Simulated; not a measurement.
# O6Sr2CuTi, r2SCAN +U: a self-consistent calculation at fixed positions

Program: an electronic-structure code (development build), plane waves with its own PAW datasets. The cell is a slab in vacuum. It was generated, and needn't be a real material.

## Input

Lengths are in Å, energies in eV and positions fractional. Keys for the starting density, mixing and convergence are left out.

```yaml
crystal:
  lattice:
    - [5.472862, 0.0, 0.0]
    - [2.711019, 4.845774, 0.0]
    - [0.0, 0.0, 14.769414]
  atoms:
    - { symbol: O, position: [0.131277, 0.636918, 0.100735] }
    - { symbol: O, position: [0.499415, 0.870155, 0.265004] }
    - { symbol: Sr, position: [0.979552, 0.914182, 0.251948] }
    - { symbol: Sr, position: [0.6309, 0.612962, 0.102381] }
    - { symbol: O, position: [0.086476, 0.131031, 0.118533] }
    - { symbol: O, position: [0.605107, 0.090345, 0.095782] }
    - { symbol: O, position: [0.525376, 0.385624, 0.244879] }
    - { symbol: O, position: [0.995398, 0.441154, 0.26651] }
    - { symbol: Cu, position: [0.313877, 0.27525, 0.180106], spin: 1.0 }
    - { symbol: Ti, position: [0.960254, 0.957352, 0.033539], spin: 1.0 }
kpoints:
  mp_grid: { grid: [4, 4, 1], shift: [0.5, 0.5, 0.0] }
magnetization:
  spin_polarized: true
scf:
  occupations: { method: fermi_dirac, width: 0.0149 }
hamiltonian:
  pseudopotentials: { kind: paw }
  xc: r2scan
  hubbard:
    projectors: all-electron-ortho-atomic
    sites: [{ species: Cu, l: d, u_eff: 1.91 }]
basis:
  ecutwfc: 500
```

## Result

- Free energy: -19656.1882 eV per cell, -1965.6188 eV per atom (its zero depends on the PAW datasets)
- Energy extrapolated to zero smearing: -19656.1871 eV per cell
- Valence electrons: 87
- k-points at the start of the run: 8
- Spin: collinear
- Total spin moment of the cell: about -1.0 μB

Electrons near each atom are the smooth valence density's integral over a sphere (radii in Å: O 0.95, Sr 1.40, Cu 1.40, Ti 1.40). The spheres may overlap, only waves up to 11 Å⁻¹ are summed, and the values aren't ionic charges. The spin moments are the program's own, from other spheres that don't overlap.

| Atom | Electrons | Spin moment, μB |
|---|---|---|
| O 1 | 5.69 | -0.04 |
| O 2 | 5.36 | -0.91 |
| Sr 3 | 8.00 | 0.01 |
| Sr 4 | 8.01 | 0.01 |
| O 5 | 5.69 | -0.04 |
| O 6 | 5.67 | -0.02 |
| O 7 | 5.53 | 0.01 |
| O 8 | 5.37 | -0.82 |
| Cu 9 | 19.33 | 0.00 |
| Ti 10 | 11.51 | 0.26 |

Eigenvalues of the Hubbard occupation matrices (spin up; spin down):

- Cu 9 3d: 0.73 0.92 0.98 0.99 0.99; 0.64 0.98 0.99 0.99 0.99

Long-wave Fourier components of the smooth valence density, as its integral over the cell times exp(-iG·r), in electrons:

| h k l | d, Å | Re | Im |
|---|---|---|---|
| 0 0 1 | 14.769 | 39.9 | -63.5 |
| 0 0 2 | 7.385 | -20.8 | -41.0 |
| 0 0 3 | 4.923 | -14.8 | -0.05 |
| 0 1 0 | 4.846 | 6.47 | -10.4 |
| 1 0 0 | 4.776 | 3.23 | -9.69 |
| 1 1 0 | 4.755 | -4.57 | 13.0 |
| 0 1 1 | 4.604 | -4.49 | -3.24 |
| 0 1 -1 | 4.604 | 18.9 | -3.59 |
| 1 0 1 | 4.545 | -5.84 | -0.29 |
| 1 0 -1 | 4.545 | 15.8 | -5.60 |
| 1 1 1 | 4.526 | 11.2 | 17.7 |
| 1 1 -1 | 4.526 | -5.53 | -1.19 |
| 0 1 2 | 4.051 | -2.01 | 10.0 |
| 0 1 -2 | 4.051 | 19.2 | 12.9 |

This state isn't known to be the ground state.
